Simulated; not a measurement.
# B4Zr2Ni5, r2SCAN: a self-consistent calculation at fixed positions

Program: an electronic-structure code (development build), plane waves with its own PAW datasets. The cell is a known structure type with other elements put in, then strained and with its atoms displaced. It was generated, and needn't be a real material.

## Input

Lengths are in Å, energies in eV and positions fractional. Keys for the starting density, mixing and convergence are left out.

```yaml
crystal:
  lattice:
    - [-0.020445, 4.891619, -0.013719]
    - [4.645861, -2.465204, -0.064353]
    - [0.998188, 2.456682, -5.25541]
  atoms:
    - { symbol: B, position: [0.39864, 0.610352, 0.831951] }
    - { symbol: B, position: [0.622322, 0.406323, 0.149092] }
    - { symbol: Zr, position: [0.066401, 0.7905, 0.649066] }
    - { symbol: Zr, position: [0.921027, 0.209124, 0.353104] }
    - { symbol: Ni, position: [0.443611, 0.27118, 0.879895] }
    - { symbol: Ni, position: [0.05055, 0.726108, 0.13436] }
    - { symbol: Ni, position: [0.552775, 0.722823, 0.124496] }
    - { symbol: Ni, position: [0.949437, 0.267791, 0.86751] }
    - { symbol: Ni, position: [0.495977, 0.496472, 0.506465] }
    - { symbol: B, position: [0.467666, 0.069757, 0.136099] }
    - { symbol: B, position: [0.544472, 0.95449, 0.859182] }
kpoints:
  mp_grid: { grid: [5, 4, 4], shift: [0.0, 0.0, 0.0] }
magnetization:
  spin_polarized: false
scf:
  occupations: { method: tetrahedron }
  lower_state_search: "off"
hamiltonian:
  pseudopotentials: { kind: paw }
  xc: r2scan
basis:
  ecutwfc: 500
```

## Result

- Free energy: -38247.0401 eV per cell, -3477.0036 eV per atom (its zero depends on the PAW datasets)
- Valence electrons: 126
- k-points at the start of the run: 42
- Spin: not polarised

Electrons near each atom are the smooth valence density's integral over a sphere (radii in Å: B 1.15, Zr 1.40, Ni 1.38). The spheres may overlap, only waves up to 11 Å⁻¹ are summed, and the values aren't ionic charges.

| Atom | Electrons |
|---|---|
| B 1 | 3.49 |
| B 2 | 3.61 |
| Zr 3 | 9.89 |
| Zr 4 | 9.89 |
| Ni 5 | 18.73 |
| Ni 6 | 18.55 |
| Ni 7 | 18.60 |
| Ni 8 | 18.63 |
| Ni 9 | 18.24 |
| B 10 | 3.76 |
| B 11 | 3.75 |

Long-wave Fourier components of the smooth valence density, as its integral over the cell times exp(-iG·r), in electrons:

| h k l | d, Å | Re | Im |
|---|---|---|---|
| 0 0 1 | 5.232 | 23.5 | 0.48 |
| 0 1 0 | 4.539 | -19.9 | -0.64 |
| 1 -1 0 | 4.132 | 11.1 | -0.08 |
| 1 0 1 | 4.118 | 8.51 | -0.29 |
| 1 -1 1 | 3.872 | -8.02 | 0.79 |
| 0 1 1 | 3.837 | 36.0 | 0.04 |
| 1 0 0 | 3.835 | -7.95 | 0.18 |
| 0 1 -1 | 3.128 | -20.5 | -0.66 |
| 1 0 2 | 2.852 | -21.4 | 0.70 |
| 1 -1 -1 | 2.845 | -15.4 | -1.31 |
| 0 0 2 | 2.616 | 6.55 | -1.14 |
| 1 -2 0 | 2.615 | -23.8 | 0.02 |
| 1 -1 2 | 2.600 | 2.17 | -1.66 |
| 1 1 1 | 2.597 | -21.4 | -0.39 |

This state isn't known to be the ground state.
